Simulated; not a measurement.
# CdSbS4Li2, PBE with spin-orbit coupling: a self-consistent calculation at fixed positions

Program: an electronic-structure code (development build), plane waves with its own PAW datasets. The cell is a known structure type with other elements put in, at an estimated volume, with no exact symmetry. It was generated, and needn't be a real material.

## Input

Lengths are in Å, energies in eV and positions fractional. Keys for the starting density, mixing and convergence are left out.

```yaml
crystal:
  lattice:
    - [-3.36120305, 3.26480843, 4.14521707]
    - [3.14759324, -3.24833654, 3.95183674]
    - [3.43152372, 3.31865721, -4.13137188]
  atoms:
    - { symbol: Cd, position: [0.00076, 0.991746, 0.996907] }
    - { symbol: Sb, position: [0.498104, 0.496672, 0.998787] }
    - { symbol: S, position: [0.461063, 0.463451, 0.600162] }
    - { symbol: S, position: [0.53071, 0.1372, 0.007136] }
    - { symbol: S, position: [0.856737, 0.86537, 0.399634] }
    - { symbol: S, position: [0.137331, 0.537626, 0.004491] }
    - { symbol: Li, position: [0.75295, 0.252881, 0.503445] }
    - { symbol: Li, position: [0.247235, 0.745803, 0.496107] }
kpoints:
  mp_grid: { grid: [4, 4, 4], shift: [0.0, 0.5, 0.5] }
magnetization:
  noncollinear: true
  spin_orbit: true
scf:
  occupations: { method: fermi_dirac, width: 0.0174 }
hamiltonian:
  pseudopotentials: { kind: paw_fr }
  xc: pbe
basis:
  ecutwfc: 420
```

## Result

- Free energy: -18765.5279 eV per cell, -2345.6910 eV per atom (its zero depends on the PAW datasets)
- Energy extrapolated to zero smearing: -18765.5269 eV per cell
- Valence electrons: 65
- k-points at the start of the run: 32
- Spin: spinor wavefunctions, with every site's spin moment under 0.01 μB

Electrons near each atom are the smooth valence density's integral over a sphere (radii in Å: Cd 1.40, Sb 1.40, S 1.32, Li 1.40). The spheres may overlap, only waves up to 11 Å⁻¹ are summed, and the values aren't ionic charges.

| Atom | Electrons |
|---|---|
| Cd 1 | 18.51 |
| Sb 2 | 13.53 |
| S 3 | 5.35 |
| S 4 | 5.45 |
| S 5 | 5.41 |
| S 6 | 5.37 |
| Li 7 | 2.79 |
| Li 8 | 2.75 |

Long-wave Fourier components of the smooth valence density, as its integral over the cell times exp(-iG·r), in electrons:

| h k l | d, Å | Re | Im |
|---|---|---|---|
| 1 0 -1 | 5.240 | 2.24 | -0.90 |
| 1 0 0 | 5.118 | 2.16 | -0.33 |
| 0 1 -1 | 5.093 | 2.36 | 0.49 |
| 0 1 0 | 4.971 | 2.23 | 0.61 |
| 0 0 1 | 4.701 | 25.3 | 0.07 |
| 1 -1 0 | 4.601 | 25.2 | -0.86 |
| 1 1 -1 | 4.044 | 14.9 | 0.44 |
| 1 -1 1 | 3.291 | 17.7 | -0.70 |
| 1 -1 -1 | 3.285 | 17.6 | -1.71 |
| 1 1 -2 | 3.120 | 25.6 | 9.29 |
| 2 0 -1 | 3.101 | 26.5 | -9.17 |
| 1 1 0 | 3.014 | 25.4 | 9.58 |
| 0 2 -1 | 2.978 | 25.3 | -6.95 |
| 1 0 -2 | 2.827 | 5.79 | -5.37 |

This state isn't known to be the ground state.
